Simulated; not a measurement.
# PdSn2O2, a composed functional: a self-consistent calculation at fixed positions

Program: an electronic-structure code (development build), plane waves with its own PAW datasets. The cell is a known structure type with other elements put in, then strained and with its atoms displaced. It was generated, and needn't be a real material.

## Input

Lengths are in Å, energies in eV and positions fractional. Keys for the starting density, mixing and convergence are left out.

```yaml
crystal:
  lattice:
    - [0.011319, 3.500093, 0.052468]
    - [4.468125, 0.01423, -0.232581]
    - [2.530573, 1.674676, -5.695015]
  atoms:
    - { symbol: Pd, position: [0.008556, 0.008378, 0.999219], spin: 1.0 }
    - { symbol: Sn, position: [0.272544, 0.261834, 0.468167] }
    - { symbol: Sn, position: [0.737586, 0.728901, 0.536644] }
    - { symbol: O, position: [0.644248, 0.148829, 0.709022] }
    - { symbol: O, position: [0.356397, 0.855802, 0.285911] }
kpoints:
  mp_grid: { grid: [5, 5, 3], shift: [0, 0, 0] }
magnetization:
  spin_polarized: true
scf:
  occupations: { method: gaussian, width: 0.1148 }
hamiltonian:
  pseudopotentials: { kind: paw }
  xc: { preset: r2scan0, exx: 0.205 }
basis:
  ecutwfc: 500
```

## Result

- Free energy: -20191.8838 eV per cell, -4038.3768 eV per atom (its zero depends on the PAW datasets)
- Energy extrapolated to zero smearing: -20191.8837 eV per cell
- Valence electrons: 58
- k-points at the start of the run: 38
- Spin: collinear
- Total spin moment of the cell: about 0.7 μB

Electrons near each atom are the smooth valence density's integral over a sphere (radii in Å: Pd 1.40, Sn 1.40, O 0.95). The spheres may overlap, only waves up to 11 Å⁻¹ are summed, and the values aren't ionic charges. The spin moments are the program's own, from other spheres that don't overlap.

| Atom | Electrons | Spin moment, μB |
|---|---|---|
| Pd 1 | 16.99 | 0.64 |
| Sn 2 | 12.36 | -0.01 |
| Sn 3 | 12.34 | -0.01 |
| O 4 | 5.68 | 0.06 |
| O 5 | 5.66 | 0.06 |

Long-wave Fourier components of the smooth valence density, as its integral over the cell times exp(-iG·r), in electrons:

| h k l | d, Å | Re | Im |
|---|---|---|---|
| 0 0 1 | 5.580 | -9.43 | 0.37 |
| 0 1 1 | 4.290 | 18.5 | -0.71 |
| 0 1 0 | 3.993 | 18.0 | -0.87 |
| 1 0 0 | 3.368 | 4.79 | -0.62 |
| 1 0 1 | 3.310 | 4.79 | -0.60 |
| 0 1 2 | 3.012 | 8.94 | -0.65 |
| 0 0 2 | 2.790 | 17.4 | -0.55 |
| 1 1 1 | 2.762 | 17.5 | -1.37 |
| 1 -1 0 | 2.739 | 17.3 | -1.01 |
| 0 1 -1 | 2.719 | 7.70 | -0.18 |
| 1 0 -1 | 2.588 | 22.2 | -0.81 |
| 1 -1 -1 | 2.549 | -1.69 | 0.55 |
| 1 1 2 | 2.517 | -1.65 | -0.51 |
| 1 0 2 | 2.511 | 21.6 | -0.49 |

This state isn't known to be the ground state.
